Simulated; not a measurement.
# Li4RuSi2Se8, r2SCAN: a self-consistent calculation at fixed positions

Program: an electronic-structure code (development build), plane waves with its own PAW datasets. The cell is a crystal's, with a point defect. It was generated, and needn't be a real material.

## Input

Lengths are in Å, energies in eV and positions fractional. Keys for the starting density, mixing and convergence are left out.

```yaml
crystal:
  lattice:
    - [6.409102, -0.101951, -0.076967]
    - [-0.106735, 6.48015, 0.030583]
    - [-0.105699, 0.036894, 8.074686]
  atoms:
    - { symbol: Li, position: [0.059283, 0.852182, 0.890999] }
    - { symbol: Li, position: [0.535979, 0.145613, 0.401224] }
    - { symbol: Li, position: [0.528288, 0.68842, 0.126975] }
    - { symbol: Li, position: [0.055199, 0.319866, 0.60225] }
    - { symbol: Ru, position: [0.512985, 0.671676, 0.651451] }
    - { symbol: Si, position: [0.017486, 0.831218, 0.389806] }
    - { symbol: Si, position: [0.541932, 0.176583, 0.915033] }
    - { symbol: Se, position: [0.630634, 0.358194, 0.657703] }
    - { symbol: Se, position: [0.151374, 0.644911, 0.142493] }
    - { symbol: Se, position: [0.62668, 0.844345, 0.864036] }
    - { symbol: Se, position: [0.110304, 0.131423, 0.374609] }
    - { symbol: Se, position: [0.652025, 0.820668, 0.370964] }
    - { symbol: Se, position: [0.168192, 0.189889, 0.92483] }
    - { symbol: Se, position: [0.156557, 0.683582, 0.620671] }
    - { symbol: Se, position: [0.65499, 0.340457, 0.138411] }
kpoints:
  mp_grid: { grid: [3, 3, 3], shift: [0.0, 0.0, 0.0] }
magnetization:
  spin_polarized: false
scf:
  occupations: { method: cold, width: 0.2314 }
  lower_state_search: "off"
hamiltonian:
  pseudopotentials: { kind: paw }
  xc: r2scan
total_charge: 2
basis:
  ecutwfc: 500
```

## Result

- Free energy: -51832.9161 eV per cell, -3455.5277 eV per atom (its zero depends on the PAW datasets)
- Energy extrapolated to zero smearing: -51832.9145 eV per cell
- Valence electrons: 162
- k-points at the start of the run: 14
- Spin: not polarised

Electrons near each atom are the smooth valence density's integral over a sphere (radii in Å: Li 1.40, Ru 1.40, Si 1.40, Se 1.40). The spheres may overlap, only waves up to 11 Å⁻¹ are summed, and the values aren't ionic charges.

| Atom | Electrons |
|---|---|
| Li 1 | 2.84 |
| Li 2 | 2.83 |
| Li 3 | 3.09 |
| Li 4 | 2.80 |
| Ru 5 | 15.45 |
| Si 6 | 3.79 |
| Si 7 | 3.45 |
| Se 8 | 15.23 |
| Se 9 | 14.80 |
| Se 10 | 15.37 |
| Se 11 | 15.24 |
| Se 12 | 15.06 |
| Se 13 | 14.86 |
| Se 14 | 15.25 |
| Se 15 | 15.00 |

Long-wave Fourier components of the smooth valence density, as its integral over the cell times exp(-iG·r), in electrons:

| h k l | d, Å | Re | Im |
|---|---|---|---|
| 0 0 1 | 8.073 | -6.27 | 7.49 |
| 0 1 0 | 6.477 | -5.09 | 14.5 |
| 1 0 0 | 6.405 | -15.8 | -0.37 |
| 1 0 -1 | 5.079 | 1.58 | 13.8 |
| 0 1 1 | 5.074 | -6.27 | -20.0 |
| 0 1 -1 | 5.031 | 8.63 | -6.46 |
| 1 0 1 | 4.958 | 0.96 | -19.0 |
| 1 -1 0 | 4.630 | 8.35 | 8.52 |
| 1 1 0 | 4.483 | 9.35 | -11.4 |
| 1 -1 -1 | 4.059 | 1.33 | -7.06 |
| 0 0 2 | 4.036 | -5.27 | -8.85 |
| 1 -1 1 | 3.975 | -9.22 | -2.22 |
| 1 1 -1 | 3.938 | -14.5 | 3.79 |
| 1 1 1 | 3.900 | -2.66 | 6.87 |

This state isn't known to be the ground state.
